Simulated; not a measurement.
# SbBr6RbK, a composed functional: a self-consistent calculation at fixed positions

Program: an electronic-structure code (development build), plane waves with its own PAW datasets. The cell is a crystal's, with a point defect. It was generated, and needn't be a real material.

## Input

Lengths are in Å, energies in eV and positions fractional. Keys for the starting density, mixing and convergence are left out.

```yaml
crystal:
  lattice:
    - [-0.001695, 5.05151, 5.055527]
    - [5.053424, -0.00037, 5.054203]
    - [5.064479, 5.061241, -0.011426]
  atoms:
    - { symbol: Sb, position: [0.002988, 0.990823, 0.034287] }
    - { symbol: Br, position: [0.754997, 0.21701, 0.25018] }
    - { symbol: Br, position: [0.264422, 0.74454, 0.195621] }
    - { symbol: Br, position: [0.304962, 0.730117, 0.741505] }
    - { symbol: Br, position: [0.723703, 0.22839, 0.795389] }
    - { symbol: Br, position: [0.245566, 0.230193, 0.768331] }
    - { symbol: Br, position: [0.734525, 0.753568, 0.280146] }
    - { symbol: Rb, position: [0.240521, 0.247536, 0.262611] }
    - { symbol: K, position: [0.730621, 0.75382, 0.768122] }
kpoints:
  mp_grid: { grid: [3, 3, 3], shift: [0.0, 0.0, 0.0] }
magnetization:
  spin_polarized: false
scf:
  occupations: { method: cold, width: 0.0671 }
  lower_state_search: "off"
hamiltonian:
  pseudopotentials: { kind: paw }
  xc: { exchange: r2scan, correlation: pbe }
total_charge: -1
basis:
  ecutwfc: 500
```

## Result

- Free energy: -28074.6370 eV per cell, -3119.4041 eV per atom (its zero depends on the PAW datasets)
- Energy extrapolated to zero smearing: -28074.6370 eV per cell
- Valence electrons: 76
- k-points at the start of the run: 14
- Spin: not polarised

Electrons near each atom are the smooth valence density's integral over a sphere (radii in Å: Sb 1.40, Br 1.40, Rb 1.40, K 1.40). The spheres may overlap, only waves up to 11 Å⁻¹ are summed, and the values aren't ionic charges.

| Atom | Electrons |
|---|---|
| Sb 1 | 13.80 |
| Br 2 | 6.44 |
| Br 3 | 6.53 |
| Br 4 | 6.24 |
| Br 5 | 6.28 |
| Br 6 | 6.32 |
| Br 7 | 6.28 |
| Rb 8 | 7.48 |
| K 9 | 7.82 |

Long-wave Fourier components of the smooth valence density, as its integral over the cell times exp(-iG·r), in electrons:

| h k l | d, Å | Re | Im |
|---|---|---|---|
| 0 0 1 | 5.854 | 15.3 | -1.88 |
| 1 0 0 | 5.839 | 8.47 | 0.33 |
| 0 1 0 | 5.837 | 14.7 | 1.31 |
| 1 1 1 | 5.836 | 16.5 | -1.93 |
| 1 1 0 | 5.061 | 8.66 | -0.85 |
| 0 1 1 | 5.060 | 8.62 | -2.39 |
| 1 0 1 | 5.056 | 8.65 | -5.96 |
| 1 0 -1 | 3.583 | 12.5 | 4.07 |
| 0 1 -1 | 3.580 | 13.4 | 2.74 |
| 1 1 2 | 3.580 | 13.1 | -7.76 |
| 1 2 1 | 3.574 | 13.2 | -0.86 |
| 2 1 1 | 3.573 | 12.5 | -3.94 |
| 1 -1 0 | 3.573 | 13.5 | 3.41 |
| 1 1 -1 | 3.056 | 9.71 | 3.33 |

This state isn't known to be the ground state.
